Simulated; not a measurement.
# F, PBE: a self-consistent calculation at fixed positions

Program: an electronic-structure code (development build), plane waves with its own PAW datasets. The system is an isolated atom, molecule or cluster in a periodic box.

## Input

Lengths are in Å, energies in eV and positions fractional. Keys for the starting density, mixing and convergence are left out.

```yaml
crystal:
  lattice:
    - [11.234654, 0.0, 0.0]
    - [0.0, 10.126349, 0.0]
    - [0.0, 0.0, 11.183068]
  atoms:
    - { symbol: F, position: [0.330676, 0.911864, 0.69074] }
kpoints:
  mp_grid: { grid: [1, 1, 1], shift: [0.0, 0.0, 0.0] }
magnetization:
  spin_polarized: false
scf:
  occupations: { method: fermi_dirac }
  lower_state_search: "off"
hamiltonian:
  pseudopotentials: { kind: paw }
  xc: pbe
basis:
  ecutwfc: 420
```

## Result

- Free energy: -804.0303 eV per cell, -804.0303 eV per atom (its zero depends on the PAW datasets)
- Energy extrapolated to zero smearing: -803.8951 eV per cell
- Valence electrons: 7
- k-points at the start of the run: 1
- Spin: not polarised

Electrons near each atom are the smooth valence density's integral over a sphere (radii in Å: F 0.96). The spheres may overlap, only waves up to 11 Å⁻¹ are summed, and the values aren't ionic charges.

| Atom | Electrons |
|---|---|
| F 1 | 6.24 |

Long-wave Fourier components of the smooth valence density, as its integral over the cell times exp(-iG·r), in electrons:

| h k l | d, Å | Re | Im |
|---|---|---|---|
| 1 0 0 | 11.235 | -3.32 | -5.99 |
| 0 0 1 | 11.183 | -2.49 | 6.37 |
| 0 1 0 | 10.126 | 5.79 | 3.58 |
| 1 0 1 | 7.926 | 6.63 | -0.90 |
| 1 0 -1 | 7.926 | -4.27 | 5.16 |
| 1 1 0 | 7.522 | 0.31 | -6.66 |
| 1 -1 0 | 7.522 | -5.82 | -3.26 |
| 0 1 1 | 7.506 | -5.33 | 4.00 |
| 0 1 -1 | 7.506 | 1.20 | -6.55 |
| 1 1 1 | 6.241 | 5.96 | 2.65 |
| 1 1 -1 | 6.241 | -6.18 | 2.09 |
| 1 -1 1 | 6.241 | 5.04 | -4.14 |
| 1 -1 -1 | 6.241 | -0.90 | 6.46 |
| 2 0 0 | 5.617 | -3.39 | 5.45 |

This state isn't known to be the ground state.
